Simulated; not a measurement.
# NiSiFe2, PBE: a self-consistent calculation at fixed positions

Program: an electronic-structure code (development build), plane waves with its own PAW datasets. The cell is a known structure type with other elements put in, at an estimated volume. It was generated, and needn't be a real material.

## Input

Lengths are in Å, energies in eV and positions fractional. Keys for the starting density, mixing and convergence are left out.

```yaml
crystal:
  lattice:
    - [0.0, 2.860623, 2.860623]
    - [2.860623, 0.0, 2.860623]
    - [2.860623, 2.860623, 0.0]
  atoms:
    - { symbol: Ni, position: [0.5, 0.5, 0.5] }
    - { symbol: Si, position: [0.0, 0.0, 0.0] }
    - { symbol: Fe, position: [0.25, 0.25, 0.25] }
    - { symbol: Fe, position: [0.75, 0.75, 0.75] }
kpoints:
  mp_grid: { grid: [5, 5, 5], shift: [0.0, 0.0, 0.0] }
magnetization:
  spin_polarized: false
scf:
  occupations: { method: fermi_dirac }
  lower_state_search: "off"
hamiltonian:
  pseudopotentials: { kind: paw }
  xc: pbe
basis:
  ecutwfc: 420
```

## Result

- Free energy: -15436.9949 eV per cell, -3859.2487 eV per atom (its zero depends on the PAW datasets)
- Energy extrapolated to zero smearing: -15436.8648 eV per cell
- Valence electrons: 54
- k-points at the start of the run: 10
- Spin: not polarised

Electrons near each atom are the smooth valence density's integral over a sphere (radii in Å: Ni 1.38, Si 1.40, Fe 1.40). The spheres may overlap, only waves up to 11 Å⁻¹ are summed, and the values aren't ionic charges.

| Atom | Electrons |
|---|---|
| Ni 1 | 17.90 |
| Si 2 | 3.62 |
| Fe 3 | 15.94 |
| Fe 4 | 15.94 |

Long-wave Fourier components of the smooth valence density, as the integral over the cell of the density times exp(-iG·r), in electrons:

| h k l | d, Å | Re | Im |
|---|---|---|---|
| 0 0 1 | 3.303 | -12.8 | 0.00 |
| 0 1 0 | 3.303 | -12.8 | 0.00 |
| 1 0 0 | 3.303 | -12.8 | 0.00 |
| 1 1 1 | 3.303 | -12.8 | 0.00 |
| 0 1 1 | 2.861 | -8.07 | 0.00 |
| 1 0 1 | 2.861 | -8.07 | 0.00 |
| 1 1 0 | 2.861 | -8.07 | 0.00 |
| 0 1 -1 | 2.023 | 27.5 | 0.00 |
| 1 0 -1 | 2.023 | 27.5 | 0.00 |
| 1 1 2 | 2.023 | 27.5 | 0.00 |
| 1 2 1 | 2.023 | 27.5 | 0.00 |
| 1 -1 0 | 2.023 | 27.5 | 0.00 |
| 2 1 1 | 2.023 | 27.5 | 0.00 |
| 0 1 2 | 1.725 | -9.30 | 0.00 |

This state isn't known to be the ground state. Spin polarisation was switched off, and a magnetic state may lie much lower.
